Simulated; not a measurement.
# Rh4O8Mg2, r2SCAN: a self-consistent calculation at fixed positions

Program: an electronic-structure code (development build), plane waves with its own PAW datasets. The cell is a slab in vacuum. It was generated, and needn't be a real material.

## Input

Lengths are in Å, energies in eV and positions fractional. Keys for the starting density, mixing and convergence are left out.

```yaml
crystal:
  lattice:
    - [5.823788, 0.0, 0.0]
    - [0.195781, -5.901624, 0.0]
    - [0.0, 0.0, 20.31027406]
  atoms:
    - { symbol: Rh, position: [0.847303, 0.431244, 0.47773021] }
    - { symbol: Rh, position: [0.083871, 0.689335, 0.58081533] }
    - { symbol: Rh, position: [0.049739, 0.201355, 0.5814926] }
    - { symbol: Rh, position: [0.289341, 0.457211, 0.48236634] }
    - { symbol: O, position: [0.825411, 0.93858, 0.57637927] }
    - { symbol: O, position: [0.084338, 0.192286, 0.47623101] }
    - { symbol: O, position: [0.561087, 0.218964, 0.46731179] }
    - { symbol: O, position: [0.805454, 0.423527, 0.57636763] }
    - { symbol: O, position: [0.533579, 0.692476, 0.47614788] }
    - { symbol: O, position: [0.320188, 0.428062, 0.57960822] }
    - { symbol: O, position: [0.299244, 0.97248, 0.57640421] }
    - { symbol: O, position: [0.051482, 0.686152, 0.46481554] }
    - { symbol: Mg, position: [0.061098, 0.9443, 0.4185074] }
    - { symbol: Mg, position: [0.582626, 0.986211, 0.52695526] }
kpoints:
  mp_grid: { grid: [3, 3, 1], shift: [0.5, 0.0, 0.0] }
magnetization:
  spin_polarized: false
scf:
  occupations: { method: fermi_dirac }
  lower_state_search: "off"
hamiltonian:
  pseudopotentials: { kind: paw }
  xc: r2scan
efield:
  axis: 3
  dipole_correction: true
  amplitude: 0.032
basis:
  ecutwfc: 500
```

## Result

- Free energy: -34049.8886 eV per cell, -2432.1349 eV per atom (its zero depends on the PAW datasets)
- Energy extrapolated to zero smearing: -34049.6670 eV per cell
- Valence electrons: 136
- k-points at the start of the run: 5
- Spin: not polarised

Electrons near each atom are the smooth valence density's integral over a sphere (radii in Å: Rh 1.40, O 0.95, Mg 1.40). The spheres may overlap, only waves up to 11 Å⁻¹ are summed, and the values aren't ionic charges.

| Atom | Electrons |
|---|---|
| Rh 1 | 16.56 |
| Rh 2 | 16.12 |
| Rh 3 | 16.59 |
| Rh 4 | 16.71 |
| O 5 | 5.71 |
| O 6 | 5.78 |
| O 7 | 5.65 |
| O 8 | 5.59 |
| O 9 | 5.58 |
| O 10 | 5.58 |
| O 11 | 5.66 |
| O 12 | 5.81 |
| Mg 13 | 9.56 |
| Mg 14 | 10.49 |

Long-wave Fourier components of the smooth valence density, as its integral over the cell times exp(-iG·r), in electrons:

| h k l | d, Å | Re | Im |
|---|---|---|---|
| 0 0 1 | 20.310 | -126 | 16.0 |
| 0 0 2 | 10.155 | 97.6 | -25.8 |
| 0 0 3 | 6.770 | -60.1 | 25.5 |
| 0 1 0 | 5.902 | -12.1 | -8.90 |
| 1 0 0 | 5.821 | 31.3 | -14.3 |
| 0 1 1 | 5.667 | 13.9 | 9.88 |
| 0 1 -1 | 5.667 | 11.6 | 7.72 |
| 1 0 1 | 5.595 | -23.3 | 19.4 |
| 1 0 -1 | 5.595 | -30.2 | 5.24 |
| 0 1 2 | 5.103 | -15.9 | -11.4 |
| 0 1 -2 | 5.103 | -12.7 | -5.53 |
| 0 0 4 | 5.078 | 23.2 | -15.2 |
| 1 0 2 | 5.050 | 8.91 | -18.5 |
| 1 0 -2 | 5.050 | 20.2 | 4.49 |

This state isn't known to be the ground state.
